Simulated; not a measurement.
# TmS2Rb, r2SCAN with spin-orbit coupling: a self-consistent calculation at fixed positions

Program: an electronic-structure code (development build), plane waves with its own PAW datasets. The cell is a known structure type with other elements put in, at an estimated volume. It was generated, and needn't be a real material.

## Input

Lengths are in Å, energies in eV and positions fractional. Keys for the starting density, mixing and convergence are left out.

```yaml
crystal:
  lattice:
    - [3.989443, 0.0, 0.0]
    - [-1.994722, 3.454961, 0.0]
    - [0.0, -2.303304, 7.531655]
  atoms:
    - { symbol: Tm, position: [0.5, 0.0, 0.5], spin: 2, spin_axis: [-0.84262, 0.06063, -0.53509] }
    - { symbol: S, position: [0.2311, 0.4622, 0.6933] }
    - { symbol: S, position: [0.7689, 0.5378, 0.3067] }
    - { symbol: Rb, position: [0.0, 0.0, 0.0] }
kpoints:
  mp_grid: { grid: [5, 5, 3], shift: [0.0, 0.5, 0.5] }
magnetization:
  noncollinear: true
  spin_orbit: true
scf:
  occupations: { method: fermi_dirac }
hamiltonian:
  pseudopotentials: { kind: paw_fr }
  xc: r2scan
basis:
  ecutwfc: 500
```

## Result

- Free energy: -17993.2077 eV per cell, -4498.3019 eV per atom (its zero depends on the PAW datasets)
- Energy extrapolated to zero smearing: -17993.2028 eV per cell
- Valence electrons: 44
- k-points at the start of the run: 38
- Spin: spinor wavefunctions
- Total spin moment of the cell: about (-1.6, 0.1, -1.0) μB

Electrons near each atom are the smooth valence density's integral over a sphere (radii in Å: Tm 1.40, S 1.32, Rb 1.40). The spheres may overlap, only waves up to 11 Å⁻¹ are summed, and the values aren't ionic charges. The spin moments are the program's own, under a smooth weight round each atom that overlaps its neighbours', so an atom can show some of a neighbour's spin and they needn't add up to the total.

| Atom | Electrons | Spin moment (x, y, z), μB |
|---|---|---|
| Tm 1 | 20.65 | -1.50, 0.10, -0.96 |
| S 2 | 5.43 | -0.03, 0.00, -0.02 |
| S 3 | 5.43 | -0.03, 0.00, -0.02 |
| Rb 4 | 7.49 | 0.00, 0.00, 0.00 |

Long-wave Fourier components of the smooth valence density, as its integral over the cell times exp(-iG·r), in electrons:

| h k l | d, Å | Re | Im |
|---|---|---|---|
| 0 0 1 | 7.532 | -17.3 | 0.00 |
| 0 0 2 | 3.766 | 17.1 | 0.00 |
| 0 1 -1 | 3.415 | -11.0 | 0.00 |
| 1 -1 0 | 3.415 | -11.0 | 0.00 |
| 1 0 0 | 3.415 | -11.0 | 0.00 |
| 0 1 0 | 3.304 | 15.0 | 0.00 |
| 1 -1 1 | 3.304 | 15.0 | 0.00 |
| 1 0 -1 | 3.304 | 15.0 | 0.00 |
| 1 -1 -1 | 2.947 | 24.2 | 0.00 |
| 0 1 -2 | 2.947 | 24.2 | 0.00 |
| 1 0 1 | 2.947 | 24.2 | 0.00 |
| 0 1 1 | 2.745 | -8.56 | 0.00 |
| 1 -1 2 | 2.745 | -8.56 | 0.00 |
| 1 0 -2 | 2.745 | -8.56 | 0.00 |

This state isn't known to be the ground state. An open f shell has many self-consistent states, and a run often ends in a higher one.
